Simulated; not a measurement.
# Si2Os2Nd, PBE +U with spin-orbit coupling: a self-consistent calculation at fixed positions

Program: an electronic-structure code (development build), plane waves with its own PAW datasets. The cell is strained, with displaced atoms. It was generated, and needn't be a real material.

## Input

Lengths are in Å, energies in eV and positions fractional. Keys for the starting density, mixing and convergence are left out.

```yaml
crystal:
  lattice:
    - [-0.010753, 4.224025, -0.036223]
    - [4.27559, -0.010753, 0.01308]
    - [2.116902, 2.149608, -5.116297]
  atoms:
    - { symbol: Si, position: [0.365419, 0.375148, 0.247515] }
    - { symbol: Si, position: [0.621706, 0.630421, 0.729188] }
    - { symbol: Os, position: [0.723556, 0.243685, 0.50468], spin: 2, spin_axis: [0.35641, 0.36191, -0.86139] }
    - { symbol: Os, position: [0.262227, 0.749322, 0.490998], spin: -2, spin_axis: [0.35641, 0.36191, -0.86139] }
    - { symbol: Nd, position: [0.982069, 0.006105, 0.030304], spin: 3, spin_axis: [0.35641, 0.36191, -0.86139] }
kpoints:
  mp_grid: { grid: [5, 5, 4], shift: [0.5, 0.5, 0.5] }
magnetization:
  noncollinear: true
  spin_orbit: true
scf:
  occupations: { method: methfessel_paxton, width: 0.0411 }
hamiltonian:
  pseudopotentials: { kind: paw_fr }
  xc: pbe
  hubbard:
    projectors: all-electron-ortho-atomic
    sites:
      - { species: Nd, l: f, u_eff: 4.97 }
      - { species: Os, l: d, u_eff: 3.3 }
basis:
  ecutwfc: 420
```

## Result

- Free energy: -31433.3771 eV per cell, -6286.6754 eV per atom (its zero depends on the PAW datasets)
- Energy extrapolated to zero smearing: -31433.3771 eV per cell
- Valence electrons: 54
- k-points at the start of the run: 100
- Spin: spinor wavefunctions
- Total spin moment of the cell: about (0.3, 0.5, -2.8) μB

Electrons near each atom are the smooth valence density's integral over a sphere (radii in Å: Si 1.40, Os 1.40, Nd 1.40). The spheres may overlap, only waves up to 11 Å⁻¹ are summed, and the values aren't ionic charges. The spin moments are the program's own, under a smooth weight round each atom that overlaps its neighbours', so an atom can show some of a neighbour's spin and they needn't add up to the total.

| Atom | Electrons | Spin moment (x, y, z), μB |
|---|---|---|
| Si 1 | 3.76 | 0.00, 0.00, 0.00 |
| Si 2 | 3.86 | 0.00, 0.00, 0.00 |
| Os 3 | 15.02 | 0.00, -0.01, 0.04 |
| Os 4 | 15.03 | 0.00, 0.00, 0.04 |
| Nd 5 | 11.41 | 0.24, 0.50, -2.65 |

Eigenvalues of the Hubbard occupation matrices (spin and orbital together):

- Os 3 5d: 0.59 0.60 0.68 0.69 0.71 0.72 0.81 0.82 0.83 0.83
- Os 4 5d: 0.59 0.60 0.69 0.70 0.71 0.71 0.81 0.82 0.82 0.83
- Nd 5 4f: 0.00 0.01 0.01 0.01 0.01 0.01 0.01 0.01 0.01 0.01 0.01 1.00 1.00 1.00

Long-wave Fourier components of the smooth valence density, as its integral over the cell times exp(-iG·r), in electrons:

| h k l | d, Å | Re | Im |
|---|---|---|---|
| 0 0 1 | 5.104 | -16.3 | -2.35 |
| 0 1 0 | 3.952 | 6.39 | -0.29 |
| 0 1 1 | 3.935 | 6.40 | -2.09 |
| 1 0 1 | 3.926 | 7.80 | -0.86 |
| 1 0 0 | 3.880 | 3.11 | 0.73 |
| 1 -1 0 | 3.012 | -9.66 | 0.71 |
| 1 1 1 | 2.997 | -9.58 | -1.99 |
| 1 0 2 | 2.672 | 5.83 | -1.28 |
| 0 1 -1 | 2.670 | 5.57 | 0.72 |
| 0 1 2 | 2.655 | 4.98 | -2.12 |
| 1 0 -1 | 2.628 | 8.72 | 1.63 |
| 1 -1 1 | 2.613 | 20.7 | 0.35 |
| 1 1 2 | 2.593 | 20.1 | -0.15 |
| 1 1 0 | 2.576 | 20.2 | 1.37 |

This state isn't known to be the ground state. An open f shell has many self-consistent states, and a run often ends in a higher one.
